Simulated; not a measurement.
# KCrH6Cs2, r2SCAN: a self-consistent calculation at fixed positions

Program: an electronic-structure code (development build), plane waves with its own PAW datasets. The cell is a known structure type with other elements put in, then strained and with its atoms displaced. It was generated, and needn't be a real material.

## Input

Lengths are in Å, energies in eV and positions fractional. Keys for the starting density, mixing and convergence are left out.

```yaml
crystal:
  lattice:
    - [0.038832, 4.443668, 4.292199]
    - [4.346182, 0.042878, 4.288153]
    - [4.353955, 4.447394, 0.035106]
  atoms:
    - { symbol: K, position: [0.522328, 0.489376, 0.50399] }
    - { symbol: Cr, position: [0.99915, 0.016931, 0.995978] }
    - { symbol: H, position: [0.77253, 0.206498, 0.22345] }
    - { symbol: H, position: [0.226606, 0.771421, 0.196674] }
    - { symbol: H, position: [0.203705, 0.786553, 0.800666] }
    - { symbol: H, position: [0.784244, 0.225134, 0.767349] }
    - { symbol: H, position: [0.192856, 0.209991, 0.780283] }
    - { symbol: H, position: [0.78961, 0.77357, 0.219585] }
    - { symbol: Cs, position: [0.26204, 0.261092, 0.238669] }
    - { symbol: Cs, position: [0.733732, 0.746583, 0.758283] }
kpoints:
  mp_grid: { grid: [4, 4, 4], shift: [0.0, 0.0, 0.5] }
magnetization:
  spin_polarized: false
scf:
  occupations: { method: fermi_dirac, width: 0.1001 }
  lower_state_search: "off"
hamiltonian:
  pseudopotentials: { kind: paw }
  xc: r2scan
basis:
  ecutwfc: 500
```

## Result

- Free energy: -16392.2048 eV per cell, -1639.2205 eV per atom (its zero depends on the PAW datasets)
- Energy extrapolated to zero smearing: -16392.0039 eV per cell
- Valence electrons: 47
- k-points at the start of the run: 32
- Spin: not polarised

Electrons near each atom are the smooth valence density's integral over a sphere (radii in Å: K 1.40, Cr 1.40, H 0.66, Cs 1.40). The spheres may overlap, only waves up to 11 Å⁻¹ are summed, and the values aren't ionic charges.

| Atom | Electrons |
|---|---|
| K 1 | 7.89 |
| Cr 2 | 13.21 |
| H 3 | 0.67 |
| H 4 | 0.64 |
| H 5 | 0.65 |
| H 6 | 0.65 |
| H 7 | 0.70 |
| H 8 | 0.65 |
| Cs 9 | 6.71 |
| Cs 10 | 6.71 |

Long-wave Fourier components of the smooth valence density, as its integral over the cell times exp(-iG·r), in electrons:

| h k l | d, Å | Re | Im |
|---|---|---|---|
| 1 1 1 | 5.058 | 7.40 | -0.05 |
| 0 0 1 | 5.003 | 6.88 | 0.48 |
| 1 0 0 | 4.998 | 5.30 | 1.10 |
| 0 1 0 | 4.992 | 5.49 | -1.64 |
| 1 0 1 | 4.424 | 9.39 | -1.01 |
| 0 1 1 | 4.330 | 9.56 | -0.07 |
| 1 1 0 | 4.272 | 9.65 | -1.54 |
| 1 1 2 | 3.111 | 19.8 | -1.10 |
| 2 1 1 | 3.087 | 19.5 | -1.96 |
| 1 -1 0 | 3.078 | 19.3 | 0.21 |
| 0 1 -1 | 3.059 | 19.2 | -0.74 |
| 1 2 1 | 3.052 | 19.3 | -2.13 |
| 1 0 -1 | 3.030 | 19.1 | -1.27 |
| 2 1 2 | 2.670 | 3.81 | 0.70 |

This state isn't known to be the ground state.
